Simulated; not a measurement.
# F2Y, r2SCAN: a self-consistent calculation at fixed positions

Program: an electronic-structure code (development build), plane waves with its own PAW datasets. The system is an isolated atom, molecule or cluster in a periodic box.

## Input

Lengths are in Å, energies in eV and positions fractional. Keys for the starting density, mixing and convergence are left out.

```yaml
crystal:
  lattice:
    - [11.610592, 0.0, 0.0]
    - [0.0, 10.727648, 0.0]
    - [0.0, 0.0, 9.893921]
  atoms:
    - { symbol: F, position: [0.387829252, 0.580250296, 0.544879431] }
    - { symbol: "Y", position: [0.479619736, 0.419749704, 0.50092631] }
    - { symbol: F, position: [0.612170748, 0.533023753, 0.455120569] }
kpoints:
  mp_grid: { grid: [1, 1, 1], shift: [0.0, 0.0, 0.0] }
magnetization:
  spin_polarized: false
scf:
  occupations: { method: fermi_dirac }
  lower_state_search: "off"
hamiltonian:
  pseudopotentials: { kind: paw }
  xc: r2scan
total_charge: 1
basis:
  ecutwfc: 500
```

## Result

- Free energy: -5476.3768 eV per cell, -1825.4589 eV per atom (its zero depends on the PAW datasets)
- Energy extrapolated to zero smearing: -5476.3768 eV per cell
- Valence electrons: 24
- k-points at the start of the run: 1
- Spin: not polarised

Electrons near each atom are the smooth valence density's integral over a sphere (radii in Å: F 0.96, Y 1.40). The spheres may overlap, only waves up to 11 Å⁻¹ are summed, and the values aren't ionic charges.

| Atom | Electrons |
|---|---|
| F 1 | 6.66 |
| Y 2 | 8.85 |
| F 3 | 6.68 |

Long-wave Fourier components of the smooth valence density, as its integral over the cell times exp(-iG·r), in electrons:

| h k l | d, Å | Re | Im |
|---|---|---|---|
| 1 0 0 | 11.611 | -19.8 | -1.12 |
| 0 1 0 | 10.728 | -21.2 | 0.86 |
| 0 0 1 | 9.894 | -22.6 | 0.06 |
| 1 1 0 | 7.879 | 18.2 | 0.69 |
| 1 -1 0 | 7.879 | 16.6 | 0.27 |
| 1 0 1 | 7.531 | 21.2 | 1.02 |
| 1 0 -1 | 7.531 | 16.1 | 1.11 |
| 0 1 1 | 7.273 | 19.4 | -0.56 |
| 0 1 -1 | 7.273 | 20.4 | -0.85 |
| 1 1 1 | 6.164 | -19.1 | -0.04 |
| 1 1 -1 | 6.164 | -15.2 | -1.47 |
| 1 -1 1 | 6.164 | -18.4 | -1.10 |
| 1 -1 -1 | 6.164 | -12.9 | 0.76 |
| 2 0 0 | 5.805 | 9.78 | 1.97 |

This state isn't known to be the ground state.
